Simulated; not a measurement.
# EuO, revPBE0: a self-consistent calculation at fixed positions

Program: an electronic-structure code (development build), plane waves with its own PAW datasets. The cell matches entry 9008633 of the Crystallography Open Database, at 1.041 times its volume per atom.

## Input

Lengths are in Å, energies in eV and positions fractional. Keys for the starting density, mixing and convergence are left out.

```yaml
crystal:
  lattice:
    - [0.0, 2.606624, 2.606624]
    - [2.606624, 0.0, 2.606624]
    - [2.606624, 2.606624, 0.0]
  atoms:
    - { symbol: Eu, position: [0.0, 0.0, 0.0], spin: 7.0 }
    - { symbol: O, position: [0.5, 0.5, 0.5] }
kpoints:
  mp_grid: { grid: [6, 6, 6], shift: [0, 0, 0] }
magnetization:
  spin_polarized: true
scf:
  occupations: { method: cold, width: 0.0811 }
hamiltonian:
  pseudopotentials: { kind: paw }
  xc: revpbe0
basis:
  ecutwfc: 420
```

## Result

- Free energy: -9344.1351 eV per cell, -4672.0676 eV per atom (its zero depends on the PAW datasets)
- Energy extrapolated to zero smearing: -9344.1351 eV per cell
- Valence electrons: 23
- k-points at the start of the run: 16
- Spin: collinear
- Total spin moment of the cell: about 7.0 μB

Electrons near each atom are the smooth valence density's integral over a sphere (radii in Å: Eu 1.40, O 0.95). The spheres may overlap, only waves up to 11 Å⁻¹ are summed, and the values aren't ionic charges. The spin moments are the program's own, from other spheres that don't overlap.

| Atom | Electrons | Spin moment, μB |
|---|---|---|
| Eu 1 | 14.90 | 6.80 |
| O 2 | 5.64 | -0.08 |

Long-wave Fourier components of the smooth valence density, as its integral over the cell times exp(-iG·r), in electrons:

| h k l | d, Å | Re | Im |
|---|---|---|---|
| 0 0 1 | 3.010 | 5.27 | 0.00 |
| 0 1 0 | 3.010 | 5.27 | 0.00 |
| 1 0 0 | 3.010 | 5.27 | 0.00 |
| 1 1 1 | 3.010 | 5.27 | 0.00 |
| 0 1 1 | 2.607 | 12.8 | 0.00 |
| 1 0 1 | 2.607 | 12.8 | 0.00 |
| 1 1 0 | 2.607 | 12.8 | 0.00 |
| 0 1 -1 | 1.843 | 7.87 | 0.00 |
| 1 0 -1 | 1.843 | 7.87 | 0.00 |
| 1 1 2 | 1.843 | 7.87 | 0.00 |
| 1 2 1 | 1.843 | 7.87 | 0.00 |
| 1 -1 0 | 1.843 | 7.87 | 0.00 |
| 2 1 1 | 1.843 | 7.87 | 0.00 |
| 1 1 -1 | 1.572 | 1.85 | 0.00 |

This state isn't known to be the ground state.
